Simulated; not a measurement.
# Si4Hf4, r2SCAN: a self-consistent calculation at fixed positions

Program: an electronic-structure code (development build), plane waves with its own PAW datasets. The cell is a slab in vacuum. It was generated, and needn't be a real material.

## Input

Lengths are in Å, energies in eV and positions fractional. Keys for the starting density, mixing and convergence are left out.

```yaml
crystal:
  lattice:
    - [3.840692, 0.0, 0.0]
    - [-1.848696, 3.34868, 0.0]
    - [0.0, 0.0, 27.60677631]
  atoms:
    - { symbol: Si, position: [0.423412, 0.617094, 0.30789542] }
    - { symbol: Si, position: [0.058134, 0.904317, 0.42962498] }
    - { symbol: Si, position: [0.767092, 0.288629, 0.52469869] }
    - { symbol: Si, position: [0.389222, 0.608533, 0.63938061] }
    - { symbol: Hf, position: [0.733441, 0.247565, 0.37394013] }
    - { symbol: Hf, position: [0.375911, 0.562897, 0.47032939] }
    - { symbol: Hf, position: [0.996971, 0.951878, 0.57422036] }
    - { symbol: Hf, position: [0.754702, 0.365494, 0.69210458] }
kpoints:
  mp_grid: { grid: [5, 5, 1], shift: [0.5, 0.0, 0.0] }
magnetization:
  spin_polarized: false
scf:
  occupations: { method: fermi_dirac }
  lower_state_search: "off"
hamiltonian:
  pseudopotentials: { kind: paw }
  xc: r2scan
efield:
  axis: 3
  dipole_correction: true
basis:
  ecutwfc: 500
```

## Result

- Free energy: -65486.7175 eV per cell, -8185.8397 eV per atom (its zero depends on the PAW datasets)
- Energy extrapolated to zero smearing: -65486.6189 eV per cell
- Valence electrons: 120
- k-points at the start of the run: 13
- Spin: not polarised

Electrons near each atom are the smooth valence density's integral over a sphere (radii in Å: Si 1.40, Hf 1.40). The spheres may overlap, only waves up to 11 Å⁻¹ are summed, and the values aren't ionic charges.

| Atom | Electrons |
|---|---|
| Si 1 | 2.85 |
| Si 2 | 3.91 |
| Si 3 | 3.86 |
| Si 4 | 3.58 |
| Hf 5 | 23.88 |
| Hf 6 | 24.27 |
| Hf 7 | 24.02 |
| Hf 8 | 23.78 |

Long-wave Fourier components of the smooth valence density, as its integral over the cell times exp(-iG·r), in electrons:

| h k l | d, Å | Re | Im |
|---|---|---|---|
| 0 0 1 | 27.607 | -87.2 | 10.8 |
| 0 0 2 | 13.803 | 22.0 | -2.10 |
| 0 0 3 | 9.202 | 16.7 | -15.7 |
| 0 0 4 | 6.902 | -11.2 | 15.6 |
| 0 0 5 | 5.521 | -6.37 | 6.76 |
| 0 0 6 | 4.601 | 4.37 | -23.7 |
| 0 0 7 | 3.944 | 11.1 | 8.32 |
| 0 0 8 | 3.451 | -15.1 | 31.0 |
| 1 0 0 | 3.362 | 3.26 | 23.5 |
| 0 1 0 | 3.349 | -12.6 | -18.4 |
| 1 0 1 | 3.338 | -9.60 | 5.18 |
| 1 0 -1 | 3.338 | 4.19 | -19.5 |
| 0 1 1 | 3.324 | 4.76 | 4.68 |
| 0 1 -1 | 3.324 | 6.36 | 6.75 |

This state isn't known to be the ground state.
